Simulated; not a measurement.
# Rb2Te2Au2Pd, a composed functional: a self-consistent calculation at fixed positions

Program: an electronic-structure code (development build), plane waves with its own PAW datasets. The cell is a crystal's, with a point defect. It was generated, and needn't be a real material.

## Input

Lengths are in Å, energies in eV and positions fractional. Keys for the starting density, mixing and convergence are left out.

```yaml
crystal:
  lattice:
    - [4.858989, -0.022942, 0.053145]
    - [-2.449363, 4.089276, 0.028898]
    - [0.117801, 0.141977, 10.811605]
  atoms:
    - { symbol: Rb, position: [0.041182, 0.031977, 0.008534] }
    - { symbol: Rb, position: [0.988096, 0.996317, 0.493246] }
    - { symbol: Te, position: [0.33934, 0.657922, 0.754721] }
    - { symbol: Te, position: [0.600946, 0.297701, 0.253338] }
    - { symbol: Au, position: [0.304096, 0.649627, 0.242931] }
    - { symbol: Au, position: [0.642903, 0.300015, 0.755109] }
    - { symbol: Pd, position: [0.645507, 0.340061, 0.558619] }
kpoints:
  mp_grid: { grid: [4, 5, 2], shift: [0.0, 0.0, 0.5] }
magnetization:
  spin_polarized: false
scf:
  occupations: { method: fermi_dirac }
  lower_state_search: "off"
hamiltonian:
  pseudopotentials: { kind: paw }
  xc: { exchange: r2scan, correlation: pbe }
basis:
  ecutwfc: 500
```

## Result

- Free energy: -53852.8175 eV per cell, -7693.2596 eV per atom (its zero depends on the PAW datasets)
- Energy extrapolated to zero smearing: -53852.8073 eV per cell
- Valence electrons: 106
- k-points at the start of the run: 20
- Spin: not polarised

Electrons near each atom are the smooth valence density's integral over a sphere (radii in Å: Rb 1.40, Te 1.40, Au 1.40, Pd 1.40). The spheres may overlap, only waves up to 11 Å⁻¹ are summed, and the values aren't ionic charges.

| Atom | Electrons |
|---|---|
| Rb 1 | 7.47 |
| Rb 2 | 7.58 |
| Te 3 | 14.12 |
| Te 4 | 14.15 |
| Au 5 | 17.84 |
| Au 6 | 18.26 |
| Pd 7 | 17.75 |

Long-wave Fourier components of the smooth valence density, as its integral over the cell times exp(-iG·r), in electrons:

| h k l | d, Å | Re | Im |
|---|---|---|---|
| 0 0 1 | 10.807 | -14.7 | 5.46 |
| 0 0 2 | 5.403 | -33.9 | -9.76 |
| 1 -1 0 | 4.192 | -18.6 | -14.1 |
| 1 0 0 | 4.155 | -27.3 | 4.88 |
| 0 1 0 | 4.077 | -19.3 | -16.4 |
| 1 0 1 | 3.921 | -4.72 | -17.3 |
| 1 -1 1 | 3.915 | 10.8 | 9.24 |
| 1 -1 -1 | 3.901 | -3.26 | 15.3 |
| 0 1 1 | 3.849 | 14.7 | 8.18 |
| 1 0 -1 | 3.837 | 19.1 | -8.14 |
| 0 1 -1 | 3.781 | -2.35 | 12.2 |
| 0 0 3 | 3.602 | -9.55 | 10.5 |
| 1 0 2 | 3.347 | 34.6 | 15.6 |
| 1 -1 2 | 3.320 | 21.3 | -5.72 |

This state isn't known to be the ground state.
